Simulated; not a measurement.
# Cu2F4, a composed functional: a self-consistent calculation at fixed positions

Program: an electronic-structure code (development build), plane waves with its own PAW datasets. The cell matches entry 9009094 of the Crystallography Open Database, at 0.977 times its volume per atom.

## Input

Lengths are in Å, energies in eV and positions fractional. Keys for the starting density, mixing and convergence are left out.

```yaml
crystal:
  lattice:
    - [4.55404927, 0.0, 0.0]
    - [0.0, 4.50444089, 0.0]
    - [-0.38259967, 0.0, 3.27170242]
  atoms:
    - { symbol: Cu, position: [0.0, 0.0, 0.0] }
    - { symbol: Cu, position: [0.5, 0.5, 0.5] }
    - { symbol: F, position: [0.3, 0.3, 0.044] }
    - { symbol: F, position: [0.2, 0.8, 0.456] }
    - { symbol: F, position: [0.7, 0.7, 0.956] }
    - { symbol: F, position: [0.8, 0.2, 0.544] }
kpoints:
  mp_grid: { grid: [4, 4, 6], shift: [0.0, 0.0, 0.5] }
magnetization:
  spin_polarized: false
scf:
  occupations: { method: fermi_dirac, width: 0.0815 }
  lower_state_search: "off"
hamiltonian:
  pseudopotentials: { kind: paw }
  xc: { exchange: { slater: 0.49, b88: 0.51 }, correlation: lda }
basis:
  ecutwfc: 420
```

## Result

- Free energy: -16448.1063 eV per cell, -2741.3510 eV per atom (its zero depends on the PAW datasets)
- Energy extrapolated to zero smearing: -16448.0576 eV per cell
- Valence electrons: 66
- k-points at the start of the run: 36
- Spin: not polarised

Electrons near each atom are the smooth valence density's integral over a sphere (radii in Å: Cu 1.40, F 0.96). The spheres may overlap, only waves up to 11 Å⁻¹ are summed, and the values aren't ionic charges.

| Atom | Electrons |
|---|---|
| Cu 1 | 19.02 |
| Cu 2 | 19.02 |
| F 3 | 6.71 |
| F 4 | 6.71 |
| F 5 | 6.71 |
| F 6 | 6.71 |

Long-wave Fourier components of the smooth valence density, as its integral over the cell times exp(-iG·r), in electrons:

| h k l | d, Å | Re | Im |
|---|---|---|---|
| 1 1 0 | 3.192 | 31.6 | 0.00 |
| 1 -1 0 | 3.192 | 31.6 | 0.00 |
| 1 0 -1 | 2.811 | 27.2 | 0.00 |
| 0 1 1 | 2.647 | 21.2 | 0.00 |
| 0 1 -1 | 2.647 | 21.2 | 0.00 |
| 1 0 1 | 2.516 | 15.6 | 0.00 |
| 1 1 -1 | 2.384 | -17.8 | 0.00 |
| 1 -1 -1 | 2.384 | 17.8 | 0.00 |
| 2 0 0 | 2.262 | 10.4 | 0.00 |
| 0 2 0 | 2.252 | 10.4 | 0.00 |
| 1 1 1 | 2.196 | -13.8 | 0.00 |
| 1 -1 1 | 2.196 | 13.8 | 0.00 |
| 2 1 0 | 2.021 | 9.07 | 0.00 |
| 2 -1 0 | 2.021 | -9.07 | 0.00 |

This state isn't known to be the ground state.
